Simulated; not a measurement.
# Yb2B2O6, r2SCAN: a self-consistent calculation at fixed positions

Program: an electronic-structure code (development build), plane waves with its own PAW datasets. The cell is strained, with displaced atoms. It was generated, and needn't be a real material.

## Input

Lengths are in Å, energies in eV and positions fractional. Keys for the starting density, mixing and convergence are left out.

```yaml
crystal:
  lattice:
    - [2.426049, 4.197406, 0.025585]
    - [-2.419896, 4.193854, 0.007898]
    - [0.017484, -2.775737, 5.361562]
  atoms:
    - { symbol: Yb, position: [0.004981, 0.988357, 0.990408] }
    - { symbol: Yb, position: [0.497032, 0.491003, 0.489954] }
    - { symbol: B, position: [0.249021, 0.248575, 0.757088] }
    - { symbol: B, position: [0.74375, 0.750387, 0.244044] }
    - { symbol: O, position: [0.527385, 0.249278, 0.748385] }
    - { symbol: O, position: [0.963308, 0.534857, 0.748152] }
    - { symbol: O, position: [0.248362, 0.967231, 0.74704] }
    - { symbol: O, position: [0.471604, 0.74786, 0.249725] }
    - { symbol: O, position: [0.027261, 0.466198, 0.243466] }
    - { symbol: O, position: [0.752353, 0.028126, 0.251431] }
kpoints:
  mp_grid: { grid: [5, 5, 4], shift: [0.0, 0.0, 0.0] }
magnetization:
  spin_polarized: false
scf:
  occupations: { method: fermi_dirac }
  lower_state_search: standard
hamiltonian:
  pseudopotentials: { kind: paw }
  xc: r2scan
basis:
  ecutwfc: 500
```

## Result

- Free energy: -31350.6670 eV per cell, -3135.0667 eV per atom (its zero depends on the PAW datasets)
- Energy extrapolated to zero smearing: -31350.4408 eV per cell
- Valence electrons: 90
- k-points at the start of the run: 51
- Spin: not polarised

Electrons near each atom are the smooth valence density's integral over a sphere (radii in Å: Yb 1.40, B 1.15, O 0.95). The spheres may overlap, only waves up to 11 Å⁻¹ are summed, and the values aren't ionic charges.

| Atom | Electrons |
|---|---|
| Yb 1 | 22.20 |
| Yb 2 | 22.18 |
| B 3 | 5.47 |
| B 4 | 5.64 |
| O 5 | 5.94 |
| O 6 | 5.94 |
| O 7 | 5.98 |
| O 8 | 5.98 |
| O 9 | 5.94 |
| O 10 | 5.97 |

Long-wave Fourier components of the smooth valence density, as the integral over the cell of the density times exp(-iG·r), in electrons:

| h k l | d, Å | Re | Im |
|---|---|---|---|
| 0 0 1 | 5.372 | 0.14 | -0.06 |
| 1 0 0 | 4.074 | 0.02 | -0.66 |
| 0 1 0 | 4.056 | 0.00 | 0.49 |
| 1 1 -1 | 4.052 | -0.07 | -0.60 |
| 1 1 0 | 3.734 | 27.1 | 1.83 |
| 0 1 -1 | 3.724 | 27.1 | 0.03 |
| 1 0 -1 | 3.708 | 27.1 | -2.46 |
| 1 0 1 | 2.922 | 40.1 | 1.75 |
| 0 1 1 | 2.902 | 39.0 | 4.10 |
| 1 1 -2 | 2.895 | 39.7 | -2.24 |
| 0 0 2 | 2.686 | 2.90 | 3.14 |
| 1 1 1 | 2.566 | -0.32 | -0.56 |
| 0 1 -2 | 2.559 | -0.07 | -0.17 |
| 1 0 -2 | 2.544 | 0.03 | -0.54 |

This state isn't known to be the ground state.
